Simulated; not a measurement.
# S12Zr4Se, PBE: a self-consistent calculation at fixed positions

Program: an electronic-structure code (development build), plane waves with its own PAW datasets. The cell is a crystal's, with a point defect. It was generated, and needn't be a real material.

## Input

Lengths are in Å, energies in eV and positions fractional. Keys for the starting density, mixing and convergence are left out.

```yaml
crystal:
  lattice:
    - [5.276631, 3.631511, 0.010377]
    - [-5.230667, 3.565168, 0.010972]
    - [-1.194206, 0.019125, 9.059997]
  atoms:
    - { symbol: S, position: [0.002705, 0.257143, 0.562619] }
    - { symbol: S, position: [0.475083, 0.710535, 0.551974] }
    - { symbol: S, position: [0.531162, 0.286638, 0.424349] }
    - { symbol: S, position: [0.958012, 0.747026, 0.437581] }
    - { symbol: Zr, position: [0.738119, 0.499186, 0.654506] }
    - { symbol: Zr, position: [0.258401, 0.981479, 0.640907] }
    - { symbol: Zr, position: [0.741546, 0.028131, 0.339818] }
    - { symbol: Zr, position: [0.201085, 0.501018, 0.32789] }
    - { symbol: S, position: [0.852202, 0.414994, 0.186802] }
    - { symbol: S, position: [0.327884, 0.843455, 0.163322] }
    - { symbol: S, position: [0.652707, 0.073005, 0.836247] }
    - { symbol: S, position: [0.114012, 0.52361, 0.831852] }
    - { symbol: S, position: [0.051622, 0.197304, 0.163837] }
    - { symbol: S, position: [0.58934, 0.679896, 0.195051] }
    - { symbol: S, position: [0.448933, 0.34143, 0.810006] }
    - { symbol: S, position: [0.934338, 0.79019, 0.82337] }
    - { symbol: Se, position: [0.975033, 0.75199, 0.143354] }
kpoints:
  mp_grid: { grid: [3, 3, 2], shift: [0.5, 0.0, 0.0] }
magnetization:
  spin_polarized: false
scf:
  occupations: { method: fermi_dirac }
  lower_state_search: "off"
hamiltonian:
  pseudopotentials: { kind: paw }
  xc: pbe
total_charge: 1
basis:
  ecutwfc: 420
```

## Result

- Free energy: -33048.4934 eV per cell, -1944.0290 eV per atom (its zero depends on the PAW datasets)
- Energy extrapolated to zero smearing: -33048.4303 eV per cell
- Valence electrons: 135
- k-points at the start of the run: 10
- Spin: not polarised

Electrons near each atom are the smooth valence density's integral over a sphere (radii in Å: S 1.32, Zr 1.40, Se 1.40). The spheres may overlap, only waves up to 11 Å⁻¹ are summed, and the values aren't ionic charges.

| Atom | Electrons |
|---|---|
| S 1 | 5.31 |
| S 2 | 5.35 |
| S 3 | 5.34 |
| S 4 | 5.44 |
| Zr 5 | 10.21 |
| Zr 6 | 9.73 |
| Zr 7 | 10.00 |
| Zr 8 | 10.26 |
| S 9 | 5.88 |
| S 10 | 5.62 |
| S 11 | 5.03 |
| S 12 | 5.09 |
| S 13 | 5.45 |
| S 14 | 5.45 |
| S 15 | 5.29 |
| S 16 | 5.31 |
| Se 17 | 15.61 |

Long-wave Fourier components of the smooth valence density, as its integral over the cell times exp(-iG·r), in electrons:

| h k l | d, Å | Re | Im |
|---|---|---|---|
| 0 0 1 | 9.060 | -15.2 | -14.0 |
| 1 0 0 | 5.958 | 16.9 | 5.86 |
| 0 1 0 | 5.884 | -6.53 | 14.1 |
| 1 -1 0 | 5.208 | -5.45 | -11.7 |
| 1 0 -1 | 5.146 | 7.12 | 13.2 |
| 0 1 1 | 5.122 | 11.4 | 8.65 |
| 1 0 1 | 4.826 | 11.4 | -12.8 |
| 1 -1 -1 | 4.794 | -15.8 | -7.12 |
| 0 1 -1 | 4.766 | -9.75 | 8.16 |
| 0 0 2 | 4.530 | -23.6 | -12.8 |
| 1 -1 1 | 4.280 | 15.2 | -3.45 |
| 0 1 2 | 3.734 | 18.1 | -2.56 |
| 1 0 -2 | 3.734 | -1.13 | 8.47 |
| 1 -1 -2 | 3.663 | 26.9 | 4.74 |

This state isn't known to be the ground state.
